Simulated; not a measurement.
# Ge4Rh4Lu4, r2SCAN: a self-consistent calculation at fixed positions

Program: an electronic-structure code (development build), plane waves with its own PAW datasets. The cell is strained, with displaced atoms. It was generated, and needn't be a real material.

## Input

Lengths are in Å, energies in eV and positions fractional. Keys for the starting density, mixing and convergence are left out.

```yaml
crystal:
  lattice:
    - [6.439406, 0.102416, -0.113837]
    - [0.064101, 4.082642, -0.067845]
    - [-0.12663, -0.12058, 7.509962]
  atoms:
    - { symbol: Ge, position: [0.759942, 0.218762, 0.597928] }
    - { symbol: Ge, position: [0.687627, 0.739442, 0.104123] }
    - { symbol: Ge, position: [0.287364, 0.234518, 0.909428] }
    - { symbol: Ge, position: [0.211733, 0.738995, 0.413366] }
    - { symbol: Rh, position: [0.149016, 0.250058, 0.569734] }
    - { symbol: Rh, position: [0.328177, 0.722356, 0.038327] }
    - { symbol: Rh, position: [0.664867, 0.232762, 0.926574] }
    - { symbol: Rh, position: [0.847137, 0.741784, 0.435989] }
    - { symbol: Lu, position: [0.51022, 0.271423, 0.300488] }
    - { symbol: Lu, position: [0.964016, 0.758638, 0.80912] }
    - { symbol: Lu, position: [0.032246, 0.220616, 0.19696] }
    - { symbol: Lu, position: [0.467721, 0.751445, 0.703128] }
kpoints:
  mp_grid: { grid: [3, 5, 3], shift: [0.5, 0.0, 0.5] }
magnetization:
  spin_polarized: false
scf:
  occupations: { method: fermi_dirac }
  lower_state_search: "off"
hamiltonian:
  pseudopotentials: { kind: paw }
  xc: r2scan
basis:
  ecutwfc: 500
```

## Result

- Free energy: -101857.7782 eV per cell, -8488.1482 eV per atom (its zero depends on the PAW datasets)
- Energy extrapolated to zero smearing: -101857.6939 eV per cell
- Valence electrons: 224
- k-points at the start of the run: 23
- Spin: not polarised

Electrons near each atom are the smooth valence density's integral over a sphere (radii in Å: Ge 1.40, Rh 1.40, Lu 1.40). The spheres may overlap, only waves up to 11 Å⁻¹ are summed, and the values aren't ionic charges.

| Atom | Electrons |
|---|---|
| Ge 1 | 13.54 |
| Ge 2 | 13.55 |
| Ge 3 | 13.82 |
| Ge 4 | 13.63 |
| Rh 5 | 16.61 |
| Rh 6 | 16.83 |
| Rh 7 | 16.67 |
| Rh 8 | 16.62 |
| Lu 9 | 23.07 |
| Lu 10 | 23.05 |
| Lu 11 | 23.03 |
| Lu 12 | 23.14 |

Long-wave Fourier components of the smooth valence density, as the integral over the cell of the density times exp(-iG·r), in electrons:

| h k l | d, Å | Re | Im |
|---|---|---|---|
| 0 0 1 | 7.504 | 2.19 | 3.51 |
| 1 0 0 | 6.434 | -1.71 | -2.97 |
| 1 0 -1 | 4.968 | -8.15 | -0.11 |
| 1 0 1 | 4.805 | -12.0 | -2.39 |
| 0 1 0 | 4.080 | 2.48 | 0.61 |
| 0 0 2 | 3.752 | -9.36 | 4.24 |
| 0 1 -1 | 3.633 | 30.3 | -3.49 |
| 0 1 1 | 3.537 | -27.6 | 4.90 |
| 1 1 0 | 3.494 | 5.56 | 3.85 |
| 1 -1 0 | 3.398 | 7.61 | 2.00 |
| 1 0 -2 | 3.290 | 0.11 | -4.02 |
| 1 1 -1 | 3.224 | 1.74 | -2.38 |
| 2 0 0 | 3.217 | 12.4 | -1.13 |
| 1 0 2 | 3.195 | 4.57 | -2.68 |

This state isn't known to be the ground state.
